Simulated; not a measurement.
# In4Ca2As4, a composed functional: a self-consistent calculation at fixed positions

Program: an electronic-structure code (development build), plane waves with its own PAW datasets. The cell is a known structure type with other elements put in, at an estimated volume. It was generated, and needn't be a real material.

## Input

Lengths are in Å, energies in eV and positions fractional. Keys for the starting density, mixing and convergence are left out.

```yaml
crystal:
  lattice:
    - [2.092782, 3.624803, 0.0]
    - [-2.092782, 3.624803, 0.0]
    - [0.0, 0.0, 17.952861]
  atoms:
    - { symbol: In, position: [0.33333, 0.33334, 0.1736] }
    - { symbol: In, position: [0.66667, 0.66666, 0.6736] }
    - { symbol: In, position: [0.33333, 0.33334, 0.3264] }
    - { symbol: In, position: [0.66667, 0.66666, 0.8264] }
    - { symbol: Ca, position: [0.0, 0.0, 0.0] }
    - { symbol: Ca, position: [0.0, 0.0, 0.5] }
    - { symbol: As, position: [0.33333, 0.33334, 0.60916] }
    - { symbol: As, position: [0.66667, 0.66666, 0.10916] }
    - { symbol: As, position: [0.33333, 0.33334, 0.89084] }
    - { symbol: As, position: [0.66667, 0.66666, 0.39084] }
kpoints:
  mp_grid: { grid: [3, 3, 1], shift: [0, 0, 0] }
magnetization:
  spin_polarized: false
scf:
  occupations: { method: fermi_dirac, width: 0.0158 }
hamiltonian:
  pseudopotentials: { kind: paw }
  xc:
    exchange: pbe
    correlation: pbe
    exx: { coeff: 0.271, omega: 0.137 }
basis:
  ecutwfc: 420
```

## Result

The hybrid ran on the mesh above. Its free energy and density were then corrected to a 5×5×1 mesh, by adding the change that a PBE run showed between the two meshes.

- Free energy: -45480.1195 eV per cell, -4548.0120 eV per atom (its zero depends on the PAW datasets)
- Valence electrons: 132
- k-points at the start of the run: 3
- Spin: not polarised

Electrons near each atom are the smooth valence density's integral over a sphere (radii in Å: In 1.40, Ca 1.40, As 1.40). The spheres may overlap, only waves up to 11 Å⁻¹ are summed, and the values aren't ionic charges.

| Atom | Electrons |
|---|---|
| In 1 | 11.48 |
| In 2 | 11.48 |
| In 3 | 11.48 |
| In 4 | 11.48 |
| Ca 5 | 8.34 |
| Ca 6 | 8.34 |
| As 7 | 14.19 |
| As 8 | 14.19 |
| As 9 | 14.19 |
| As 10 | 14.19 |

Long-wave Fourier components of the smooth valence density, as its integral over the cell times exp(-iG·r), in electrons:

| h k l | d, Å | Re | Im |
|---|---|---|---|
| 0 0 2 | 8.976 | 1.81 | 0.00 |
| 0 0 4 | 4.488 | -44.5 | 0.00 |
| 1 0 0 | 3.625 | -27.5 | 0.00 |
| 0 1 0 | 3.625 | -27.5 | 0.00 |
| 1 1 0 | 3.625 | -27.5 | 0.00 |
| 1 0 1 | 3.553 | -1.88 | 0.00 |
| 1 0 -1 | 3.553 | 1.88 | 0.00 |
| 0 1 1 | 3.553 | -1.88 | 0.00 |
| 0 1 -1 | 3.553 | 1.88 | 0.00 |
| 1 1 1 | 3.553 | 1.88 | 0.00 |
| 1 1 -1 | 3.553 | -1.88 | 0.00 |
| 1 0 2 | 3.361 | 17.4 | 0.00 |
| 1 0 -2 | 3.361 | 17.4 | 0.00 |
| 0 1 2 | 3.361 | 17.4 | 0.00 |

This state isn't known to be the ground state.
